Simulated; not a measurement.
# Mn3O8Ca2, PBE: a self-consistent calculation at fixed positions

Program: an electronic-structure code (development build), plane waves with its own PAW datasets. The cell is strained, with displaced atoms. It was generated, and needn't be a real material.

## Input

Lengths are in Å, energies in eV and positions fractional. Keys for the starting density, mixing and convergence are left out.

```yaml
crystal:
  lattice:
    - [-0.036285, 5.60968, 0.022101]
    - [5.432874, -2.838992, -0.047998]
    - [1.671617, -0.027918, -4.657879]
  atoms:
    - { symbol: Mn, position: [0.27052, 0.992993, 0.991175] }
    - { symbol: Mn, position: [0.744859, 0.001605, 0.007072] }
    - { symbol: O, position: [0.580006, 0.193829, 0.025382] }
    - { symbol: O, position: [0.391384, 0.786421, 0.967407] }
    - { symbol: Ca, position: [0.718265, 0.46788, 0.35807] }
    - { symbol: Ca, position: [0.274905, 0.548245, 0.659177] }
    - { symbol: Mn, position: [0.959581, 0.962055, 0.517235] }
    - { symbol: O, position: [0.310707, 0.193876, 0.611445] }
    - { symbol: O, position: [0.131483, 0.784651, 0.401014] }
    - { symbol: O, position: [0.677832, 0.792479, 0.394194] }
    - { symbol: O, position: [0.873913, 0.199091, 0.588001] }
    - { symbol: O, position: [0.115063, 0.194916, 0.107166] }
    - { symbol: O, position: [0.904777, 0.786987, 0.901758] }
kpoints:
  mp_grid: { grid: [4, 4, 4], shift: [0.5, 0.0, 0.0] }
magnetization:
  spin_polarized: false
scf:
  occupations: { method: fermi_dirac }
  lower_state_search: "off"
hamiltonian:
  pseudopotentials: { kind: paw }
  xc: pbe
basis:
  ecutwfc: 420
```

## Result

- Free energy: -19873.5986 eV per cell, -1528.7384 eV per atom (its zero depends on the PAW datasets)
- Energy extrapolated to zero smearing: -19873.3561 eV per cell
- Valence electrons: 113
- k-points at the start of the run: 32
- Spin: not polarised

Electrons near each atom are the smooth valence density's integral over a sphere (radii in Å: Mn 1.40, O 0.95, Ca 1.40). The spheres may overlap, only waves up to 11 Å⁻¹ are summed, and the values aren't ionic charges.

| Atom | Electrons |
|---|---|
| Mn 1 | 16.93 |
| Mn 2 | 15.89 |
| O 3 | 5.81 |
| O 4 | 5.76 |
| Ca 5 | 8.83 |
| Ca 6 | 8.84 |
| Mn 7 | 16.57 |
| O 8 | 5.74 |
| O 9 | 5.73 |
| O 10 | 5.90 |
| O 11 | 5.71 |
| O 12 | 5.66 |
| O 13 | 5.73 |

Long-wave Fourier components of the smooth valence density, as its integral over the cell times exp(-iG·r), in electrons:

| h k l | d, Å | Re | Im |
|---|---|---|---|
| 0 1 0 | 5.084 | 35.5 | 4.84 |
| 1 -1 0 | 4.931 | 11.7 | -0.63 |
| 1 0 0 | 4.892 | 10.2 | 1.52 |
| 0 0 1 | 4.646 | 5.48 | 1.79 |
| 0 1 1 | 4.230 | 21.9 | -1.14 |
| 1 -1 -1 | 3.719 | -8.07 | -0.97 |
| 1 0 1 | 3.673 | -5.37 | -3.02 |
| 1 0 -1 | 3.130 | -23.9 | -5.01 |
| 1 -1 1 | 3.122 | -21.4 | -0.69 |
| 0 1 -1 | 2.960 | 16.3 | -3.01 |
| 1 -2 0 | 2.913 | 10.2 | -0.49 |
| 1 1 0 | 2.889 | 10.6 | 4.71 |
| 1 -2 -1 | 2.888 | -23.7 | -0.31 |
| 1 1 1 | 2.851 | -21.3 | -1.81 |

This state isn't known to be the ground state.
